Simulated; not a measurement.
# Ba2MnTeO6, r2SCAN: a self-consistent calculation at fixed positions

Program: an electronic-structure code (development build), plane waves with its own PAW datasets. The cell is a slab in vacuum. It was generated, and needn't be a real material.

## Input

Lengths are in Å, energies in eV and positions fractional. Keys for the starting density, mixing and convergence are left out.

```yaml
crystal:
  lattice:
    - [5.889786, 0.0, 0.0]
    - [-0.029475, 5.755124, 0.0]
    - [0.0, 0.0, 19.54909566]
  atoms:
    - { symbol: Ba, position: [0.866611, 0.60306, 0.55708499] }
    - { symbol: Ba, position: [0.349412, 0.117307, 0.55331556] }
    - { symbol: Mn, position: [0.912081, 0.122892, 0.43480272] }
    - { symbol: Te, position: [0.388573, 0.661396, 0.44764347] }
    - { symbol: O, position: [0.842063, 0.123159, 0.56519728] }
    - { symbol: O, position: [0.186641, 0.368142, 0.45309868] }
    - { symbol: O, position: [0.36146, 0.638801, 0.54055684] }
    - { symbol: O, position: [0.609168, 0.847745, 0.45126801] }
    - { symbol: O, position: [0.599195, 0.362297, 0.43679131] }
    - { symbol: O, position: [0.11419, 0.843149, 0.44472881] }
kpoints:
  mp_grid: { grid: [3, 3, 1], shift: [0.0, 0.5, 0.0] }
magnetization:
  spin_polarized: false
scf:
  occupations: { method: fermi_dirac }
  lower_state_search: "off"
hamiltonian:
  pseudopotentials: { kind: paw }
  xc: r2scan
efield:
  axis: 3
  dipole_correction: true
basis:
  ecutwfc: 500
```

## Result

- Free energy: -26234.8704 eV per cell, -2623.4870 eV per atom (its zero depends on the PAW datasets)
- Energy extrapolated to zero smearing: -26234.7586 eV per cell
- Valence electrons: 87
- k-points at the start of the run: 5
- Spin: not polarised

Electrons near each atom are the smooth valence density's integral over a sphere (radii in Å: Ba 1.40, Mn 1.40, Te 1.40, O 0.95). The spheres may overlap, only waves up to 11 Å⁻¹ are summed, and the values aren't ionic charges.

| Atom | Electrons |
|---|---|
| Ba 1 | 7.31 |
| Ba 2 | 7.34 |
| Mn 3 | 13.88 |
| Te 4 | 15.48 |
| O 5 | 5.49 |
| O 6 | 5.62 |
| O 7 | 5.81 |
| O 8 | 5.90 |
| O 9 | 5.53 |
| O 10 | 5.71 |

Long-wave Fourier components of the smooth valence density, as the integral over the cell of the density times exp(-iG·r), in electrons:

| h k l | d, Å | Re | Im |
|---|---|---|---|
| 0 0 1 | 19.549 | -80.6 | -8.53 |
| 0 0 2 | 9.774 | 63.0 | 15.8 |
| 0 0 3 | 6.516 | -38.3 | -20.8 |
| 1 0 0 | 5.890 | -1.34 | -3.55 |
| 0 1 0 | 5.755 | 1.44 | 2.49 |
| 1 0 1 | 5.639 | 0.39 | 4.40 |
| 1 0 -1 | 5.639 | 2.94 | 3.34 |
| 0 1 1 | 5.521 | -0.35 | -3.19 |
| 0 1 -1 | 5.521 | -1.68 | -2.47 |
| 1 0 2 | 5.045 | -0.26 | -5.57 |
| 1 0 -2 | 5.045 | -4.82 | -3.83 |
| 0 1 2 | 4.959 | -1.41 | 4.42 |
| 0 1 -2 | 4.959 | 1.08 | 2.97 |
| 0 0 4 | 4.887 | 12.0 | 22.8 |

This state isn't known to be the ground state. Spin polarisation was switched off, and a magnetic state may lie much lower.
